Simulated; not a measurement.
# Os2, PBE: a self-consistent calculation at fixed positions

Program: an electronic-structure code (development build), plane waves with its own PAW datasets. The cell matches entry 9008510 of the Crystallography Open Database, at 1.024 times its volume per atom.

## Input

Lengths are in Å, energies in eV and positions fractional. Keys for the starting density, mixing and convergence are left out.

```yaml
crystal:
  lattice:
    - [1.378584, 2.387775, 0.0]
    - [-1.378584, 2.387775, 0.0]
    - [0.0, 0.0, 4.353689]
  atoms:
    - { symbol: Os, position: [0.33333, 0.33334, 0.25] }
    - { symbol: Os, position: [0.66666, 0.66667, 0.75] }
kpoints:
  mp_grid: { grid: [7, 7, 4], shift: [0.0, 0.0, 0.0] }
magnetization:
  spin_polarized: false
scf:
  occupations: { method: fermi_dirac }
  lower_state_search: "off"
hamiltonian:
  pseudopotentials: { kind: paw }
  xc: pbe
basis:
  ecutwfc: 420
```

## Result

- Free energy: -22769.0600 eV per cell, -11384.5300 eV per atom (its zero depends on the PAW datasets)
- Energy extrapolated to zero smearing: -22769.0279 eV per cell
- Valence electrons: 32
- k-points at the start of the run: 24
- Spin: not polarised

Electrons near each atom are the smooth valence density's integral over a sphere (radii in Å: Os 1.40). The spheres may overlap, only waves up to 11 Å⁻¹ are summed, and the values aren't ionic charges.

| Atom | Electrons |
|---|---|
| Os 1 | 15.11 |
| Os 2 | 15.11 |

Long-wave Fourier components of the smooth valence density, as its integral over the cell times exp(-iG·r), in electrons:

| h k l | d, Å | Re | Im |
|---|---|---|---|
| 0 1 0 | 2.388 | -6.78 | 0.00 |
| 1 0 0 | 2.388 | -6.78 | 0.00 |
| 1 1 0 | 2.388 | -6.78 | 0.00 |
| 0 0 2 | 2.177 | -11.7 | 0.00 |
| 0 1 1 | 2.094 | -9.50 | 0.00 |
| 0 1 -1 | 2.094 | 9.50 | 0.00 |
| 1 0 1 | 2.094 | -9.50 | 0.00 |
| 1 0 -1 | 2.094 | 9.50 | 0.00 |
| 1 1 1 | 2.094 | 9.50 | 0.00 |
| 1 1 -1 | 2.094 | -9.50 | 0.00 |
| 0 1 2 | 1.609 | 3.12 | 0.00 |
| 0 1 -2 | 1.609 | 3.12 | 0.00 |
| 1 0 2 | 1.609 | 3.12 | 0.00 |
| 1 0 -2 | 1.609 | 3.12 | 0.00 |

This state isn't known to be the ground state.
